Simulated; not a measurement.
# PbPr3, PBEsol: a self-consistent calculation at fixed positions

Program: an electronic-structure code (development build), plane waves with its own PAW datasets. The cell is a known structure type with other elements put in, at an estimated volume. It was generated, and needn't be a real material.

## Input

Lengths are in Å, energies in eV and positions fractional. Keys for the starting density, mixing and convergence are left out.

```yaml
crystal:
  lattice:
    - [5.02200308, 0.0, 0.0]
    - [0.0, 5.02200308, 0.0]
    - [0.0, 0.0, 5.02200308]
  atoms:
    - { symbol: Pb, position: [0.0, 0.0, 0.0] }
    - { symbol: Pr, position: [0.0, 0.5, 0.5] }
    - { symbol: Pr, position: [0.5, 0.0, 0.5] }
    - { symbol: Pr, position: [0.5, 0.5, 0.0] }
kpoints:
  mp_grid: { grid: [4, 4, 4], shift: [0.0, 0.0, 0.0] }
magnetization:
  spin_polarized: false
scf:
  occupations: { method: fermi_dirac }
  lower_state_search: "off"
hamiltonian:
  pseudopotentials: { kind: paw }
  xc: pbesol
basis:
  ecutwfc: 420
```

## Result

- Free energy: -32279.2756 eV per cell, -8069.8189 eV per atom (its zero depends on the PAW datasets)
- Energy extrapolated to zero smearing: -32278.6574 eV per cell
- Valence electrons: 53
- k-points at the start of the run: 10
- Spin: not polarised

Electrons near each atom are the smooth valence density's integral over a sphere (radii in Å: Pb 1.40, Pr 1.40). The spheres may overlap, only waves up to 11 Å⁻¹ are summed, and the values aren't ionic charges.

| Atom | Electrons |
|---|---|
| Pb 1 | 12.11 |
| Pr 2 | 10.47 |
| Pr 3 | 10.47 |
| Pr 4 | 10.47 |

Long-wave Fourier components of the smooth valence density, as its integral over the cell times exp(-iG·r), in electrons:

| h k l | d, Å | Re | Im |
|---|---|---|---|
| 0 0 1 | 5.022 | 1.66 | 0.00 |
| 0 1 0 | 5.022 | 1.66 | 0.00 |
| 1 0 0 | 5.022 | 1.66 | 0.00 |
| 0 1 1 | 3.551 | 1.98 | 0.00 |
| 0 1 -1 | 3.551 | 1.98 | 0.00 |
| 1 0 1 | 3.551 | 1.98 | 0.00 |
| 1 0 -1 | 3.551 | 1.98 | 0.00 |
| 1 1 0 | 3.551 | 1.98 | 0.00 |
| 1 -1 0 | 3.551 | 1.98 | 0.00 |
| 1 1 1 | 2.900 | 23.0 | 0.00 |
| 1 1 -1 | 2.900 | 23.0 | 0.00 |
| 1 -1 1 | 2.900 | 23.0 | 0.00 |
| 1 -1 -1 | 2.900 | 23.0 | 0.00 |
| 0 0 2 | 2.511 | 18.5 | 0.00 |

This state isn't known to be the ground state.
